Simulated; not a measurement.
# Bi2Nb2Gd2Se4, r2SCAN: a self-consistent calculation at fixed positions

Program: an electronic-structure code (development build), plane waves with its own PAW datasets. The cell is a known structure type with other elements put in, at an estimated volume. It was generated, and needn't be a real material.

## Input

Lengths are in Å, energies in eV and positions fractional. Keys for the starting density, mixing and convergence are left out.

```yaml
crystal:
  lattice:
    - [0.0, 3.948866, 0.0]
    - [6.433391, -1.974433, 0.0]
    - [0.14747, 0.0, -9.600679]
  atoms:
    - { symbol: Bi, position: [0.28679, 0.57358, 0.31286] }
    - { symbol: Bi, position: [0.71321, 0.42642, 0.68714] }
    - { symbol: Nb, position: [0.0, 0.0, 0.5] }
    - { symbol: Nb, position: [0.0, 0.0, 0.0] }
    - { symbol: Gd, position: [0.36088, 0.72176, 0.9234] }
    - { symbol: Gd, position: [0.63912, 0.27824, 0.0766] }
    - { symbol: Se, position: [0.92128, 0.84256, 0.25835] }
    - { symbol: Se, position: [0.07872, 0.15744, 0.74165] }
    - { symbol: Se, position: [0.35803, 0.71606, 0.55798] }
    - { symbol: Se, position: [0.64197, 0.28394, 0.44202] }
kpoints:
  mp_grid: { grid: [5, 3, 2], shift: [0.0, 0.0, 0.5] }
magnetization:
  spin_polarized: false
scf:
  occupations: { method: fermi_dirac }
  lower_state_search: standard
hamiltonian:
  pseudopotentials: { kind: paw }
  xc: r2scan
basis:
  ecutwfc: 500
```

## Result

- Free energy: -74536.7715 eV per cell, -7453.6772 eV per atom (its zero depends on the PAW datasets)
- Energy extrapolated to zero smearing: -74536.5379 eV per cell
- Valence electrons: 156
- k-points at the start of the run: 15
- Spin: not polarised

Electrons near each atom are the smooth valence density's integral over a sphere (radii in Å: Bi 1.40, Nb 1.40, Gd 1.40, Se 1.40). The spheres may overlap, only waves up to 11 Å⁻¹ are summed, and the values aren't ionic charges.

| Atom | Electrons |
|---|---|
| Bi 1 | 12.95 |
| Bi 2 | 12.95 |
| Nb 3 | 11.29 |
| Nb 4 | 11.64 |
| Gd 5 | 15.98 |
| Gd 6 | 15.98 |
| Se 7 | 15.26 |
| Se 8 | 15.26 |
| Se 9 | 15.26 |
| Se 10 | 15.26 |

Long-wave Fourier components of the smooth valence density, as its integral over the cell times exp(-iG·r), in electrons:

| h k l | d, Å | Re | Im |
|---|---|---|---|
| 0 0 1 | 9.601 | -10.9 | 0.00 |
| 0 1 0 | 6.433 | 3.85 | 0.00 |
| 0 1 1 | 5.382 | 18.3 | 0.00 |
| 0 1 -1 | 5.306 | -1.43 | 0.00 |
| 0 0 2 | 4.800 | 13.4 | 0.00 |
| 0 1 2 | 3.876 | -3.02 | 0.00 |
| 0 1 -2 | 3.819 | 22.1 | 0.00 |
| 1 0 0 | 3.775 | 2.77 | 0.00 |
| 1 -1 0 | 3.775 | 2.78 | 0.00 |
| 1 0 1 | 3.519 | 10.9 | 0.00 |
| 1 -1 -1 | 3.519 | 10.9 | 0.00 |
| 1 0 -1 | 3.508 | -8.75 | 0.00 |
| 1 -1 1 | 3.508 | -8.73 | 0.00 |
| 0 2 0 | 3.216 | -25.8 | 0.00 |

This state isn't known to be the ground state.
